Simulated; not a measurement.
# Sr2Pt2Bi2, PBE: a self-consistent calculation at fixed positions

Program: an electronic-structure code (development build), plane waves with its own PAW datasets. The cell is a known structure type with other elements put in, then strained and with its atoms displaced. It was generated, and needn't be a real material.

## Input

Lengths are in Å, energies in eV and positions fractional. Keys for the starting density, mixing and convergence are left out.

```yaml
crystal:
  lattice:
    - [4.974459, -0.011874, 0.025224]
    - [-2.497512, 4.282466, 0.032442]
    - [0.043868, 0.090476, 8.554665]
  atoms:
    - { symbol: Sr, position: [0.023803, 0.027872, 0.98543] }
    - { symbol: Sr, position: [0.993273, 0.974311, 0.489953] }
    - { symbol: Pt, position: [0.309772, 0.671464, 0.238623] }
    - { symbol: Pt, position: [0.692397, 0.325938, 0.760537] }
    - { symbol: Bi, position: [0.351549, 0.713267, 0.744255] }
    - { symbol: Bi, position: [0.669788, 0.369948, 0.271134] }
kpoints:
  mp_grid: { grid: [4, 4, 2], shift: [0.5, 0.0, 0.5] }
magnetization:
  spin_polarized: false
scf:
  occupations: { method: methfessel_paxton, width: 0.0304 }
  lower_state_search: "off"
hamiltonian:
  pseudopotentials: { kind: paw }
  xc: pbe
basis:
  ecutwfc: 420
```

## Result

- Free energy: -56931.1802 eV per cell, -9488.5300 eV per atom (its zero depends on the PAW datasets)
- Energy extrapolated to zero smearing: -56931.1798 eV per cell
- Valence electrons: 86
- k-points at the start of the run: 16
- Spin: not polarised

Electrons near each atom are the smooth valence density's integral over a sphere (radii in Å: Sr 1.40, Pt 1.40, Bi 1.40). The spheres may overlap, only waves up to 11 Å⁻¹ are summed, and the values aren't ionic charges.

| Atom | Electrons |
|---|---|
| Sr 1 | 7.98 |
| Sr 2 | 8.00 |
| Pt 3 | 16.83 |
| Pt 4 | 16.88 |
| Bi 5 | 12.92 |
| Bi 6 | 12.89 |

Long-wave Fourier components of the smooth valence density, as its integral over the cell times exp(-iG·r), in electrons:

| h k l | d, Å | Re | Im |
|---|---|---|---|
| 0 0 1 | 8.553 | 0.01 | 0.36 |
| 1 -1 0 | 4.309 | -15.8 | -2.34 |
| 1 0 0 | 4.290 | -8.84 | 0.14 |
| 0 0 2 | 4.277 | -35.8 | 3.89 |
| 0 1 0 | 4.276 | -10.2 | 2.38 |
| 1 0 1 | 3.865 | -7.83 | -2.90 |
| 0 1 1 | 3.857 | 6.81 | 3.48 |
| 1 -1 -1 | 3.851 | -3.40 | 5.39 |
| 1 -1 1 | 3.845 | 2.34 | -1.59 |
| 1 0 -1 | 3.805 | 8.06 | -1.20 |
| 0 1 -1 | 3.792 | -6.53 | -6.06 |
| 1 0 2 | 3.059 | 20.6 | -0.06 |
| 0 1 2 | 3.056 | 31.3 | -1.89 |
| 1 -1 -2 | 3.038 | 26.2 | -0.61 |

This state isn't known to be the ground state.
